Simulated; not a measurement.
# B4P2Fe10, a composed functional: a self-consistent calculation at fixed positions

Program: an electronic-structure code (development build), plane waves with its own PAW datasets. The cell is strained, with displaced atoms. It was generated, and needn't be a real material.

## Input

Lengths are in Å, energies in eV and positions fractional. Keys for the starting density, mixing and convergence are left out.

```yaml
crystal:
  lattice:
    - [0.047423, 5.434022, 0.020945]
    - [5.334781, 0.047423, 0.127554]
    - [2.570901, 2.720985, -4.938943]
  atoms:
    - { symbol: B, position: [0.884189, 0.386152, 0.993015] }
    - { symbol: B, position: [0.383706, 0.135333, 0.997279] }
    - { symbol: B, position: [0.138845, 0.624222, 0.997411] }
    - { symbol: B, position: [0.629888, 0.877486, 0.99925] }
    - { symbol: P, position: [0.240751, 0.258358, 0.492002] }
    - { symbol: P, position: [0.737499, 0.748965, 0.506941] }
    - { symbol: Fe, position: [0.992015, 0.996516, 0.001582] }
    - { symbol: Fe, position: [0.493487, 0.507567, 0.99274] }
    - { symbol: Fe, position: [0.815888, 0.303888, 0.723603] }
    - { symbol: Fe, position: [0.300364, 0.493564, 0.706192] }
    - { symbol: Fe, position: [0.466703, 0.966659, 0.732146] }
    - { symbol: Fe, position: [0.976978, 0.794088, 0.724132] }
    - { symbol: Fe, position: [0.682369, 0.556034, 0.270166] }
    - { symbol: Fe, position: [0.198491, 0.68511, 0.27376] }
    - { symbol: Fe, position: [0.023515, 0.181907, 0.283736] }
    - { symbol: Fe, position: [0.523877, 0.029231, 0.286345] }
kpoints:
  mp_grid: { grid: [4, 4, 4], shift: [0.0, 0.0, 0.0] }
magnetization:
  spin_polarized: false
scf:
  occupations: { method: fermi_dirac, width: 0.0393 }
  lower_state_search: "off"
hamiltonian:
  pseudopotentials: { kind: paw }
  xc: { exchange: rpbe, correlation: lyp }
basis:
  ecutwfc: 420
```

## Result

- Free energy: -47004.2152 eV per cell, -2937.7634 eV per atom (its zero depends on the PAW datasets)
- Energy extrapolated to zero smearing: -47004.1633 eV per cell
- Valence electrons: 182
- k-points at the start of the run: 36
- Spin: not polarised

Electrons near each atom are the smooth valence density's integral over a sphere (radii in Å: B 1.15, P 1.39, Fe 1.40). The spheres may overlap, only waves up to 11 Å⁻¹ are summed, and the values aren't ionic charges.

| Atom | Electrons |
|---|---|
| B 1 | 3.37 |
| B 2 | 3.31 |
| B 3 | 3.47 |
| B 4 | 3.47 |
| P 5 | 5.68 |
| P 6 | 5.65 |
| Fe 7 | 16.76 |
| Fe 8 | 16.92 |
| Fe 9 | 16.58 |
| Fe 10 | 16.62 |
| Fe 11 | 16.60 |
| Fe 12 | 16.56 |
| Fe 13 | 16.59 |
| Fe 14 | 16.59 |
| Fe 15 | 16.47 |
| Fe 16 | 16.54 |

Long-wave Fourier components of the smooth valence density, as its integral over the cell times exp(-iG·r), in electrons:

| h k l | d, Å | Re | Im |
|---|---|---|---|
| 0 0 1 | 5.009 | 10.4 | 0.61 |
| 0 1 0 | 4.801 | -0.62 | 5.92 |
| 1 0 0 | 4.790 | -0.05 | -1.82 |
| 1 0 1 | 4.762 | 0.12 | 3.79 |
| 0 1 1 | 4.615 | 0.25 | -0.54 |
| 1 1 1 | 3.838 | 3.46 | 1.07 |
| 1 -1 0 | 3.772 | 1.66 | 5.75 |
| 1 1 0 | 3.106 | 20.9 | -0.32 |
| 1 -1 1 | 3.056 | 20.9 | -6.95 |
| 1 1 2 | 2.990 | 22.0 | 0.51 |
| 1 -1 -1 | 2.972 | 18.9 | 4.24 |
| 0 1 -1 | 2.893 | 0.65 | 2.92 |
| 1 0 -1 | 2.854 | -0.48 | -0.07 |
| 1 0 2 | 2.836 | -1.64 | -1.88 |

This state isn't known to be the ground state.
